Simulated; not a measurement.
# Bi4Fe4O12, PBE +U: a self-consistent calculation at fixed positions

Program: an electronic-structure code (development build), plane waves with its own PAW datasets. The cell matches entry 2102917 of the Crystallography Open Database, at 1.020 times its volume per atom.

## Input

Lengths are in Å, energies in eV and positions fractional. Keys for the starting density, mixing and convergence are left out.

```yaml
crystal:
  lattice:
    - [2.82407802, 1.6304821, 4.68746745]
    - [-5.64815605, 3.26096421, 9.37493489]
    - [0.0, -3.26095414, 4.68746745]
  atoms:
    - { symbol: Bi, position: [0.0, 0.0, 0.0] }
    - { symbol: Bi, position: [0.0, 0.5, 0.0] }
    - { symbol: Bi, position: [0.5, 0.25, 0.5] }
    - { symbol: Bi, position: [0.5, 0.75, 0.5] }
    - { symbol: Fe, position: [0.22236, 0.11118, 0.22236] }
    - { symbol: Fe, position: [0.22236, 0.61118, 0.22236] }
    - { symbol: Fe, position: [0.72236, 0.36118, 0.72236] }
    - { symbol: Fe, position: [0.72236, 0.86118, 0.72236] }
    - { symbol: O, position: [0.40324, 0.26112, 0.93754] }
    - { symbol: O, position: [0.40324, 0.76112, 0.93754] }
    - { symbol: O, position: [0.93754, 0.20162, 0.52224] }
    - { symbol: O, position: [0.93754, 0.70162, 0.52224] }
    - { symbol: O, position: [0.52224, 0.46877, 0.40324] }
    - { symbol: O, position: [0.52224, 0.96877, 0.40324] }
    - { symbol: O, position: [0.43754, 0.01112, 0.90324] }
    - { symbol: O, position: [0.43754, 0.51112, 0.90324] }
    - { symbol: O, position: [0.02224, 0.45162, 0.43754] }
    - { symbol: O, position: [0.02224, 0.95162, 0.43754] }
    - { symbol: O, position: [0.90324, 0.21877, 0.02224] }
    - { symbol: O, position: [0.90324, 0.71877, 0.02224] }
kpoints:
  mp_grid: { grid: [4, 2, 4], shift: [0.0, 0.5, 0.0] }
magnetization:
  spin_polarized: true
scf:
  occupations: { method: cold, width: 0.0417 }
hamiltonian:
  pseudopotentials: { kind: paw }
  xc: pbe
  hubbard:
    projectors: all-electron-ortho-atomic
    sites:
      - { species: Fe, l: d, u_eff: 3.92 }
      - { species: O, l: p, u_eff: 4.61 }
basis:
  ecutwfc: 420
```

## Result

- Free energy: -74284.7945 eV per cell, -3714.2397 eV per atom (its zero depends on the PAW datasets)
- Energy extrapolated to zero smearing: -74284.7945 eV per cell
- Valence electrons: 196
- k-points at the start of the run: 16 (the crystal's symmetry wasn't imposed)
- Spin: collinear
- Total spin moment of the cell: about 0.0 μB

Electrons near each atom are the smooth valence density's integral over a sphere (radii in Å: Bi 1.40, Fe 1.40, O 0.95). The spheres may overlap, only waves up to 11 Å⁻¹ are summed, and the values aren't ionic charges. The spin moments are the program's own, from other spheres that don't overlap.

| Atom | Electrons | Spin moment, μB |
|---|---|---|
| Bi 1 | 12.50 | 0.00 |
| Bi 2 | 12.50 | 0.00 |
| Bi 3 | 12.50 | 0.00 |
| Bi 4 | 12.50 | 0.00 |
| Fe 5 | 15.59 | 3.96 |
| Fe 6 | 15.59 | 3.96 |
| Fe 7 | 15.59 | -3.96 |
| Fe 8 | 15.59 | -3.96 |
| O 9 | 5.73 | 0.05 |
| O 10 | 5.73 | 0.05 |
| O 11 | 5.73 | 0.05 |
| O 12 | 5.73 | 0.05 |
| O 13 | 5.73 | 0.05 |
| O 14 | 5.73 | 0.05 |
| O 15 | 5.73 | -0.05 |
| O 16 | 5.73 | -0.05 |
| O 17 | 5.73 | -0.05 |
| O 18 | 5.73 | -0.05 |
| O 19 | 5.73 | -0.05 |
| O 20 | 5.73 | -0.05 |

Long-wave Fourier components of the smooth valence density, as its integral over the cell times exp(-iG·r), in electrons:

| h k l | d, Å | Re | Im |
|---|---|---|---|
| 1 0 1 | 4.015 | -20.8 | -30.6 |
| 0 2 1 | 4.015 | -20.8 | -30.6 |
| 1 2 0 | 4.015 | -20.8 | -30.6 |
| 2 2 1 | 2.855 | 53.3 | 15.4 |
| 1 4 1 | 2.855 | 53.3 | 15.4 |
| 1 2 2 | 2.855 | 53.3 | 15.4 |
| 1 -2 0 | 2.824 | 52.7 | 0.00 |
| 0 2 -1 | 2.824 | 52.7 | 0.00 |
| 1 0 -1 | 2.824 | 52.7 | 0.00 |
| 2 0 1 | 2.419 | -16.4 | 14.0 |
| 0 4 1 | 2.419 | 16.4 | -14.0 |
| 1 4 0 | 2.419 | -16.4 | 14.0 |
| 2 2 0 | 2.419 | 16.4 | -14.0 |
| 1 0 2 | 2.419 | 16.4 | -14.0 |

This state isn't known to be the ground state.
